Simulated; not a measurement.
# Cu4O6Ag4, r2SCAN: a self-consistent calculation at fixed positions

Program: an electronic-structure code (development build), plane waves with its own PAW datasets. The cell is strained, with displaced atoms. It was generated, and needn't be a real material.

## Input

Lengths are in Å, energies in eV and positions fractional. Keys for the starting density, mixing and convergence are left out.

```yaml
crystal:
  lattice:
    - [0.011034, 5.806925, 0.028075]
    - [5.70383, 0.011034, 0.100969]
    - [2.765766, 2.883492, -5.241264]
  atoms:
    - { symbol: Cu, position: [0.46853, 0.493217, 0.99748] }
    - { symbol: Cu, position: [0.526539, 0.971902, 0.489085] }
    - { symbol: Cu, position: [0.98621, 0.474774, 0.01511] }
    - { symbol: Cu, position: [0.514158, 0.507708, 0.470637] }
    - { symbol: O, position: [0.413821, 0.133265, 0.740469] }
    - { symbol: O, position: [0.145362, 0.40285, 0.20492] }
    - { symbol: O, position: [0.601846, 0.848399, 0.303939] }
    - { symbol: O, position: [0.863469, 0.563238, 0.811255] }
    - { symbol: Ag, position: [0.033966, 0.990748, 0.986831] }
    - { symbol: Ag, position: [0.028701, 0.527991, 0.501402] }
    - { symbol: Ag, position: [0.528607, 0.981907, 0.996603] }
    - { symbol: Ag, position: [0.003379, 0.014991, 0.483055] }
    - { symbol: O, position: [0.593645, 0.388419, 0.252714] }
    - { symbol: O, position: [0.39865, 0.641725, 0.760246] }
kpoints:
  mp_grid: { grid: [4, 4, 4], shift: [0.5, 0.5, 0.5] }
magnetization:
  spin_polarized: false
scf:
  occupations: { method: fermi_dirac }
  lower_state_search: "off"
hamiltonian:
  pseudopotentials: { kind: paw }
  xc: r2scan
basis:
  ecutwfc: 500
```

## Result

- Free energy: -60338.9766 eV per cell, -4309.9269 eV per atom (its zero depends on the PAW datasets)
- Energy extrapolated to zero smearing: -60338.8995 eV per cell
- Valence electrons: 188
- k-points at the start of the run: 32
- Spin: not polarised

Electrons near each atom are the smooth valence density's integral over a sphere (radii in Å: Cu 1.40, O 0.95, Ag 1.40). The spheres may overlap, only waves up to 11 Å⁻¹ are summed, and the values aren't ionic charges.

| Atom | Electrons |
|---|---|
| Cu 1 | 20.23 |
| Cu 2 | 20.17 |
| Cu 3 | 19.82 |
| Cu 4 | 19.81 |
| O 5 | 5.72 |
| O 6 | 5.85 |
| O 7 | 6.01 |
| O 8 | 5.80 |
| Ag 9 | 18.11 |
| Ag 10 | 18.27 |
| Ag 11 | 18.29 |
| Ag 12 | 18.04 |
| O 13 | 5.74 |
| O 14 | 5.79 |

Long-wave Fourier components of the smooth valence density, as its integral over the cell times exp(-iG·r), in electrons:

| h k l | d, Å | Re | Im |
|---|---|---|---|
| 0 0 1 | 5.303 | 2.00 | -5.42 |
| 1 0 0 | 5.114 | -12.4 | -1.28 |
| 0 1 0 | 5.096 | -11.8 | 4.59 |
| 1 0 1 | 5.073 | 10.2 | -2.78 |
| 0 1 1 | 4.950 | -10.8 | -2.55 |
| 1 1 1 | 4.075 | 0.08 | -3.62 |
| 1 -1 0 | 4.061 | -0.24 | 10.4 |
| 1 1 0 | 3.282 | -7.84 | -1.71 |
| 1 -1 1 | 3.253 | 7.71 | -7.12 |
| 1 -1 -1 | 3.196 | -10.1 | 1.02 |
| 1 1 2 | 3.183 | 8.79 | 9.65 |
| 0 1 -1 | 3.053 | -3.52 | -9.36 |
| 1 0 -1 | 3.033 | 2.48 | -5.14 |
| 1 0 2 | 3.007 | 0.38 | -8.18 |

This state isn't known to be the ground state.
